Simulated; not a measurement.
# Ta4O10, r2SCAN: a self-consistent calculation at fixed positions

Program: an electronic-structure code (development build), plane waves with its own PAW datasets. The cell is strained, with displaced atoms. It was generated, and needn't be a real material.

## Input

Lengths are in Å, energies in eV and positions fractional. Keys for the starting density, mixing and convergence are left out.

```yaml
crystal:
  lattice:
    - [6.51346247, 2.48459196, 0.01451183]
    - [6.51605516, -2.49142146, 0.0140732]
    - [1.37598774, -0.00121164, -5.44526339]
  atoms:
    - { symbol: Ta, position: [0.40109065, 0.89292323, 0.70884911] }
    - { symbol: Ta, position: [0.1059358, 0.60015211, 0.75428788] }
    - { symbol: Ta, position: [0.6257498, 0.09618751, 0.27067464] }
    - { symbol: Ta, position: [0.88414043, 0.40983146, 0.21605933] }
    - { symbol: O, position: [0.08167819, 0.90462056, 0.76960829] }
    - { symbol: O, position: [0.90738587, 0.10954323, 0.26149849] }
    - { symbol: O, position: [0.42672731, 0.35455375, 0.99529392] }
    - { symbol: O, position: [0.65123548, 0.56946988, 0.48190036] }
    - { symbol: O, position: [0.57150467, 0.65400592, 0.99111056] }
    - { symbol: O, position: [0.34788012, 0.41657405, 0.51949023] }
    - { symbol: O, position: [0.72274536, 0.87703998, 0.64572504] }
    - { symbol: O, position: [0.14069678, 0.2539494, 0.87831362] }
    - { symbol: O, position: [0.26485138, 0.11543634, 0.36733201] }
    - { symbol: O, position: [0.8469785, 0.74514549, 0.12176037] }
kpoints:
  mp_grid: { grid: [4, 4, 4], shift: [0.0, 0.5, 0.5] }
magnetization:
  spin_polarized: false
scf:
  occupations: { method: cold, width: 0.0594 }
  lower_state_search: "off"
hamiltonian:
  pseudopotentials: { kind: paw }
  xc: r2scan
basis:
  ecutwfc: 500
```

## Result

- Free energy: -45477.6575 eV per cell, -3248.4041 eV per atom (its zero depends on the PAW datasets)
- Energy extrapolated to zero smearing: -45477.6575 eV per cell
- Valence electrons: 112
- k-points at the start of the run: 32
- Spin: not polarised

Electrons near each atom are the smooth valence density's integral over a sphere (radii in Å: Ta 1.40, O 0.95). The spheres may overlap, only waves up to 11 Å⁻¹ are summed, and the values aren't ionic charges.

| Atom | Electrons |
|---|---|
| Ta 1 | 11.59 |
| Ta 2 | 12.23 |
| Ta 3 | 11.45 |
| Ta 4 | 12.08 |
| O 5 | 5.68 |
| O 6 | 5.75 |
| O 7 | 5.75 |
| O 8 | 5.91 |
| O 9 | 5.84 |
| O 10 | 5.99 |
| O 11 | 5.84 |
| O 12 | 5.81 |
| O 13 | 5.79 |
| O 14 | 5.83 |

Long-wave Fourier components of the smooth valence density, as its integral over the cell times exp(-iG·r), in electrons:

| h k l | d, Å | Re | Im |
|---|---|---|---|
| 1 1 0 | 6.320 | -13.5 | -0.86 |
| 0 0 1 | 5.448 | -0.09 | 0.81 |
| 1 1 1 | 4.734 | -3.19 | -1.40 |
| 0 1 0 | 4.632 | -0.11 | 0.51 |
| 1 0 0 | 4.629 | -1.47 | 2.01 |
| 1 1 -1 | 3.705 | 2.80 | 0.90 |
| 0 1 1 | 3.695 | -27.1 | -0.45 |
| 1 0 1 | 3.693 | 29.4 | 0.81 |
| 0 1 -1 | 3.383 | 14.7 | 0.13 |
| 1 0 -1 | 3.382 | -16.6 | 1.78 |
| 1 2 0 | 3.217 | 3.15 | -1.39 |
| 2 1 0 | 3.214 | 3.46 | 0.34 |
| 2 2 0 | 3.160 | -27.2 | 1.06 |
| 2 2 1 | 3.077 | 2.37 | 1.73 |

This state isn't known to be the ground state.
